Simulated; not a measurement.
# BiSrBaSb2, a composed functional: a self-consistent calculation at fixed positions

Program: an electronic-structure code (development build), plane waves with its own PAW datasets. The cell is a crystal's, with a point defect. It was generated, and needn't be a real material.

## Input

Lengths are in Å, energies in eV and positions fractional. Keys for the starting density, mixing and convergence are left out.

```yaml
crystal:
  lattice:
    - [-2.324717, 3.687759, 4.718964]
    - [4.648701, 0.011005, -0.008901]
    - [2.342333, 3.966034, -4.926511]
  atoms:
    - { symbol: Bi, position: [0.001187, 0.026032, 0.011961] }
    - { symbol: Sr, position: [0.734051, 0.24279, 0.305962] }
    - { symbol: Ba, position: [0.260893, 0.800597, 0.705733] }
    - { symbol: Sb, position: [0.725928, 0.510329, 0.724446] }
    - { symbol: Sb, position: [0.287945, 0.475437, 0.300056] }
kpoints:
  mp_grid: { grid: [3, 4, 3], shift: [0.5, 0.5, 0.0] }
magnetization:
  spin_polarized: false
scf:
  occupations: { method: cold, width: 0.0186 }
  lower_state_search: "off"
hamiltonian:
  pseudopotentials: { kind: paw }
  xc: { exchange: slater, correlation: lda }
basis:
  ecutwfc: 420
```

## Result

- Free energy: -33985.3353 eV per cell, -6797.0671 eV per atom (its zero depends on the PAW datasets)
- Energy extrapolated to zero smearing: -33985.3354 eV per cell
- Valence electrons: 65
- k-points at the start of the run: 18
- Spin: not polarised

Electrons near each atom are the smooth valence density's integral over a sphere (radii in Å: Bi 1.40, Sr 1.40, Ba 1.40, Sb 1.40). The spheres may overlap, only waves up to 11 Å⁻¹ are summed, and the values aren't ionic charges.

| Atom | Electrons |
|---|---|
| Bi 1 | 12.86 |
| Sr 2 | 8.01 |
| Ba 3 | 7.40 |
| Sb 4 | 13.16 |
| Sb 5 | 13.16 |

Long-wave Fourier components of the smooth valence density, as its integral over the cell times exp(-iG·r), in electrons:

| h k l | d, Å | Re | Im |
|---|---|---|---|
| 0 0 1 | 6.153 | 1.71 | -0.76 |
| 1 0 0 | 5.833 | 6.16 | 0.61 |
| 1 0 -1 | 4.813 | 23.0 | 0.66 |
| 1 -1 -1 | 4.192 | -9.47 | 2.36 |
| 0 1 0 | 4.180 | -9.88 | -3.82 |
| 0 1 1 | 3.980 | 1.76 | -0.44 |
| 1 -1 0 | 3.964 | 5.58 | -0.63 |
| 1 0 1 | 3.822 | 1.14 | 1.08 |
| 1 -1 -2 | 3.116 | 17.9 | 4.85 |
| 0 1 -1 | 3.099 | 21.7 | -0.10 |
| 0 0 2 | 3.076 | -14.7 | 2.47 |
| 2 -1 -1 | 3.022 | 19.8 | 3.39 |
| 1 1 0 | 3.021 | 17.1 | -1.95 |
| 1 0 -2 | 3.018 | 8.18 | 0.14 |

This state isn't known to be the ground state.
